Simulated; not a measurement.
# Cs3YCl6, a composed functional: a self-consistent calculation at fixed positions

Program: an electronic-structure code (development build), plane waves with its own PAW datasets. The cell is a slab in vacuum. It was generated, and needn't be a real material.

## Input

Lengths are in Å, energies in eV and positions fractional. Keys for the starting density, mixing and convergence are left out.

```yaml
crystal:
  lattice:
    - [7.69446, 0.0, 0.0]
    - [3.897528, 6.61879, 0.0]
    - [0.0, 0.0, 21.76156437]
  atoms:
    - { symbol: Cs, position: [0.385482, 0.373427, 0.45294895] }
    - { symbol: Cs, position: [0.045541, 0.033376, 0.60563343] }
    - { symbol: "Y", position: [0.022835, 0.03045, 0.39059692] }
    - { symbol: Cl, position: [0.358015, 0.889485, 0.45213712] }
    - { symbol: Cl, position: [0.517135, 0.54781, 0.60940308] }
    - { symbol: Cl, position: [0.035122, 0.532938, 0.6050261] }
    - { symbol: Cl, position: [0.873304, 0.883654, 0.4653272] }
    - { symbol: Cl, position: [0.898882, 0.358688, 0.45983657] }
    - { symbol: Cl, position: [0.538993, 0.029021, 0.60243415] }
    - { symbol: Cs, position: [0.712693, 0.708328, 0.52984185] }
kpoints:
  mp_grid: { grid: [3, 3, 1], shift: [0.5, 0.5, 0.0] }
magnetization:
  spin_polarized: false
scf:
  occupations: { method: fermi_dirac }
  lower_state_search: "off"
hamiltonian:
  pseudopotentials: { kind: paw }
  xc: { exchange: rpw86, correlation: lda }
efield:
  axis: 3
  dipole_correction: true
  amplitude: -0.199
basis:
  ecutwfc: 420
```

## Result

- Free energy: -27989.5626 eV per cell, -2798.9563 eV per atom (its zero depends on the PAW datasets)
- Energy extrapolated to zero smearing: -27989.4331 eV per cell
- Valence electrons: 80
- k-points at the start of the run: 5
- Spin: not polarised

Electrons near each atom are the smooth valence density's integral over a sphere (radii in Å: Cs 1.40, Y 1.40, Cl 1.28). The spheres may overlap, only waves up to 11 Å⁻¹ are summed, and the values aren't ionic charges.

| Atom | Electrons |
|---|---|
| Cs 1 | 6.64 |
| Cs 2 | 6.65 |
| Y 3 | 8.76 |
| Cl 4 | 6.24 |
| Cl 5 | 6.14 |
| Cl 6 | 6.18 |
| Cl 7 | 6.30 |
| Cl 8 | 6.25 |
| Cl 9 | 6.19 |
| Cs 10 | 6.92 |

Long-wave Fourier components of the smooth valence density, as its integral over the cell times exp(-iG·r), in electrons:

| h k l | d, Å | Re | Im |
|---|---|---|---|
| 0 0 1 | 21.762 | -68.6 | 5.55 |
| 0 0 2 | 10.881 | 40.5 | -6.57 |
| 0 0 3 | 7.254 | -9.14 | 1.21 |
| 1 1 0 | 6.674 | 3.00 | -6.18 |
| 1 0 0 | 6.630 | 7.67 | 3.21 |
| 0 1 0 | 6.619 | 8.14 | 4.08 |
| 1 1 1 | 6.381 | -1.94 | -0.90 |
| 1 1 -1 | 6.381 | 0.02 | 11.3 |
| 1 0 1 | 6.343 | -7.91 | -8.99 |
| 1 0 -1 | 6.343 | -3.64 | 1.57 |
| 0 1 1 | 6.332 | -9.34 | -9.88 |
| 0 1 -1 | 6.332 | -3.03 | 1.54 |
| 1 1 2 | 5.689 | -2.30 | 6.87 |
| 1 1 -2 | 5.689 | -5.18 | -12.4 |

This state isn't known to be the ground state.
